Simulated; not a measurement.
# Mn2S4Cs4, PBE: a self-consistent calculation at fixed positions

Program: an electronic-structure code (development build), plane waves with its own PAW datasets. The cell is a slab in vacuum. It was generated, and needn't be a real material.

## Input

Lengths are in Å, energies in eV and positions fractional. Keys for the starting density, mixing and convergence are left out.

```yaml
crystal:
  lattice:
    - [8.728373, 0.0, 0.0]
    - [3.52443, -7.038052, 0.0]
    - [0.0, 0.0, 13.761462]
  atoms:
    - { symbol: Mn, position: [0.828387, 0.094824, 0.192104] }
    - { symbol: Mn, position: [0.683631, 0.157225, 0.409269] }
    - { symbol: S, position: [0.750288, 0.277441, 0.044127] }
    - { symbol: S, position: [0.064506, 0.793196, 0.116989] }
    - { symbol: S, position: [0.929223, 0.207564, 0.360908] }
    - { symbol: S, position: [0.596126, 0.021042, 0.254187] }
    - { symbol: Cs, position: [0.191085, 0.250742, 0.148165] }
    - { symbol: Cs, position: [0.688912, 0.822373, 0.030042] }
    - { symbol: Cs, position: [0.511914, 0.589919, 0.232467] }
    - { symbol: Cs, position: [0.995362, 0.643234, 0.377707] }
kpoints:
  mp_grid: { grid: [3, 3, 1], shift: [0.0, 0.0, 0.0] }
magnetization:
  spin_polarized: false
scf:
  occupations: { method: fermi_dirac }
  lower_state_search: "off"
hamiltonian:
  pseudopotentials: { kind: paw }
  xc: pbe
basis:
  ecutwfc: 420
```

## Result

- Free energy: -34089.1793 eV per cell, -3408.9179 eV per atom (its zero depends on the PAW datasets)
- Energy extrapolated to zero smearing: -34088.8136 eV per cell
- Valence electrons: 90
- k-points at the start of the run: 5
- Spin: not polarised

Electrons near each atom are the smooth valence density's integral over a sphere (radii in Å: Mn 1.40, S 1.32, Cs 1.40). The spheres may overlap, only waves up to 11 Å⁻¹ are summed, and the values aren't ionic charges.

| Atom | Electrons |
|---|---|
| Mn 1 | 14.03 |
| Mn 2 | 13.93 |
| S 3 | 5.12 |
| S 4 | 5.11 |
| S 5 | 5.12 |
| S 6 | 5.18 |
| Cs 7 | 6.67 |
| Cs 8 | 6.68 |
| Cs 9 | 6.68 |
| Cs 10 | 6.67 |

Long-wave Fourier components of the smooth valence density, as its integral over the cell times exp(-iG·r), in electrons:

| h k l | d, Å | Re | Im |
|---|---|---|---|
| 0 0 1 | 13.761 | 7.16 | -60.1 |
| 1 0 0 | 7.804 | 6.53 | 34.9 |
| 0 1 0 | 7.038 | 19.1 | -16.8 |
| 1 1 0 | 7.018 | 15.8 | 20.0 |
| 0 0 2 | 6.881 | -7.78 | -3.10 |
| 1 0 1 | 6.789 | 20.6 | -7.03 |
| 1 0 -1 | 6.789 | -18.6 | 3.21 |
| 0 1 1 | 6.266 | -10.8 | -5.98 |
| 0 1 -1 | 6.266 | 14.7 | 20.9 |
| 1 1 1 | 6.252 | 9.75 | -21.2 |
| 1 1 -1 | 6.252 | -15.8 | 5.85 |
| 1 0 2 | 5.161 | -7.88 | 0.32 |
| 1 0 -2 | 5.161 | 8.27 | 6.83 |
| 0 1 2 | 4.920 | 0.78 | -0.94 |

This state isn't known to be the ground state.
